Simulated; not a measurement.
# F2Li2Se2Ag2, PBE: a self-consistent calculation at fixed positions

Program: an electronic-structure code (development build), plane waves with its own PAW datasets. The cell is a known structure type with other elements put in, then strained and with its atoms displaced. It was generated, and needn't be a real material.

## Input

Lengths are in Å, energies in eV and positions fractional. Keys for the starting density, mixing and convergence are left out.

```yaml
crystal:
  lattice:
    - [3.880719, 0.008015, -0.019536]
    - [0.008015, 3.845533, -0.013822]
    - [-0.042514, -0.030079, 8.310955]
  atoms:
    - { symbol: F, position: [0.242074, 0.758144, 0.509423] }
    - { symbol: F, position: [0.754094, 0.244115, 0.498499] }
    - { symbol: Li, position: [0.242119, 0.242997, 0.163265] }
    - { symbol: Li, position: [0.756555, 0.754191, 0.842654] }
    - { symbol: Se, position: [0.258343, 0.261281, 0.668415] }
    - { symbol: Se, position: [0.732706, 0.748091, 0.332626] }
    - { symbol: Ag, position: [0.248818, 0.733751, 0.001534] }
    - { symbol: Ag, position: [0.746181, 0.252709, 0.999705] }
kpoints:
  mp_grid: { grid: [5, 5, 2], shift: [0.5, 0.0, 0.0] }
magnetization:
  spin_polarized: false
scf:
  occupations: { method: fermi_dirac }
  lower_state_search: "off"
hamiltonian:
  pseudopotentials: { kind: paw }
  xc: pbe
basis:
  ecutwfc: 420
```

## Result

- Free energy: -28140.3422 eV per cell, -3517.5428 eV per atom (its zero depends on the PAW datasets)
- Energy extrapolated to zero smearing: -28140.2635 eV per cell
- Valence electrons: 90
- k-points at the start of the run: 26
- Spin: not polarised

Electrons near each atom are the smooth valence density's integral over a sphere (radii in Å: F 0.96, Li 1.40, Se 1.40, Ag 1.40). The spheres may overlap, only waves up to 11 Å⁻¹ are summed, and the values aren't ionic charges.

| Atom | Electrons |
|---|---|
| F 1 | 6.60 |
| F 2 | 6.60 |
| Li 3 | 3.21 |
| Li 4 | 3.28 |
| Se 5 | 14.52 |
| Se 6 | 14.52 |
| Ag 7 | 18.21 |
| Ag 8 | 18.20 |

Long-wave Fourier components of the smooth valence density, as its integral over the cell times exp(-iG·r), in electrons:

| h k l | d, Å | Re | Im |
|---|---|---|---|
| 0 0 1 | 8.310 | 10.3 | 0.18 |
| 0 0 2 | 4.155 | 27.5 | -0.67 |
| 1 0 0 | 3.881 | -1.58 | -0.04 |
| 0 1 0 | 3.845 | -2.09 | -0.04 |
| 1 0 -1 | 3.530 | -17.0 | -0.58 |
| 1 0 1 | 3.502 | 17.7 | 0.57 |
| 0 1 -1 | 3.499 | -18.5 | 0.53 |
| 0 1 1 | 3.480 | 15.3 | -0.69 |
| 1 0 -2 | 2.850 | 23.0 | 0.84 |
| 0 1 -2 | 2.833 | 19.4 | -0.36 |
| 1 0 2 | 2.822 | -20.8 | -0.24 |
| 0 1 2 | 2.812 | -20.4 | 0.59 |
| 0 0 3 | 2.770 | 30.3 | 0.50 |
| 1 1 0 | 2.737 | 10.3 | 1.40 |

This state isn't known to be the ground state.
